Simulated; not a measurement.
# S4Nb2Sn2, r2SCAN: a self-consistent calculation at fixed positions

Program: an electronic-structure code (development build), plane waves with its own PAW datasets. The cell is strained, with displaced atoms. It was generated, and needn't be a real material.

## Input

Lengths are in Å, energies in eV and positions fractional. Keys for the starting density, mixing and convergence are left out.

```yaml
crystal:
  lattice:
    - [3.39326, 0.028965, 0.02711]
    - [-1.671546, 2.945586, 0.047645]
    - [0.141668, 0.369281, 17.738662]
  atoms:
    - { symbol: S, position: [0.009733, 0.954884, 0.165902] }
    - { symbol: S, position: [0.060618, 0.002523, 0.656295] }
    - { symbol: S, position: [0.982679, 0.019568, 0.342417] }
    - { symbol: S, position: [0.997332, 0.007851, 0.829143] }
    - { symbol: Nb, position: [0.293382, 0.664019, 0.257593] }
    - { symbol: Nb, position: [0.706929, 0.312831, 0.750753] }
    - { symbol: Sn, position: [0.031399, 0.018209, 0.002517] }
    - { symbol: Sn, position: [0.027415, 0.958718, 0.503215] }
kpoints:
  mp_grid: { grid: [6, 6, 1], shift: [0.5, 0.0, 0.0] }
magnetization:
  spin_polarized: false
scf:
  occupations: { method: methfessel_paxton, width: 0.0103 }
  lower_state_search: "off"
hamiltonian:
  pseudopotentials: { kind: paw }
  xc: r2scan
basis:
  ecutwfc: 500
```

## Result

- Free energy: -24834.4965 eV per cell, -3104.3121 eV per atom (its zero depends on the PAW datasets)
- Energy extrapolated to zero smearing: -24834.4965 eV per cell
- Valence electrons: 78
- k-points at the start of the run: 18
- Spin: not polarised

Electrons near each atom are the smooth valence density's integral over a sphere (radii in Å: S 1.32, Nb 1.40, Sn 1.40). The spheres may overlap, only waves up to 11 Å⁻¹ are summed, and the values aren't ionic charges.

| Atom | Electrons |
|---|---|
| S 1 | 5.45 |
| S 2 | 5.41 |
| S 3 | 5.53 |
| S 4 | 5.64 |
| Nb 5 | 11.42 |
| Nb 6 | 11.49 |
| Sn 7 | 12.01 |
| Sn 8 | 12.04 |

Long-wave Fourier components of the smooth valence density, as the integral over the cell of the density times exp(-iG·r), in electrons:

| h k l | d, Å | Re | Im |
|---|---|---|---|
| 0 0 1 | 17.726 | -1.26 | 0.14 |
| 0 0 2 | 8.863 | -7.84 | 0.10 |
| 0 0 3 | 5.909 | 1.24 | -0.30 |
| 0 0 4 | 4.431 | 29.9 | -3.75 |
| 0 0 5 | 3.545 | 0.54 | 0.69 |
| 1 0 0 | 2.964 | 22.2 | -3.71 |
| 0 1 0 | 2.958 | 19.7 | 0.92 |
| 0 0 6 | 2.954 | 13.1 | 0.96 |
| 1 0 1 | 2.940 | -12.0 | 0.41 |
| 0 1 1 | 2.937 | 12.2 | -1.73 |
| 1 -1 0 | 2.922 | 15.0 | -4.23 |
| 1 0 -1 | 2.908 | 11.5 | 0.51 |
| 0 1 -1 | 2.898 | -11.9 | -3.71 |
| 1 -1 -1 | 2.887 | -8.39 | 2.76 |

This state isn't known to be the ground state.
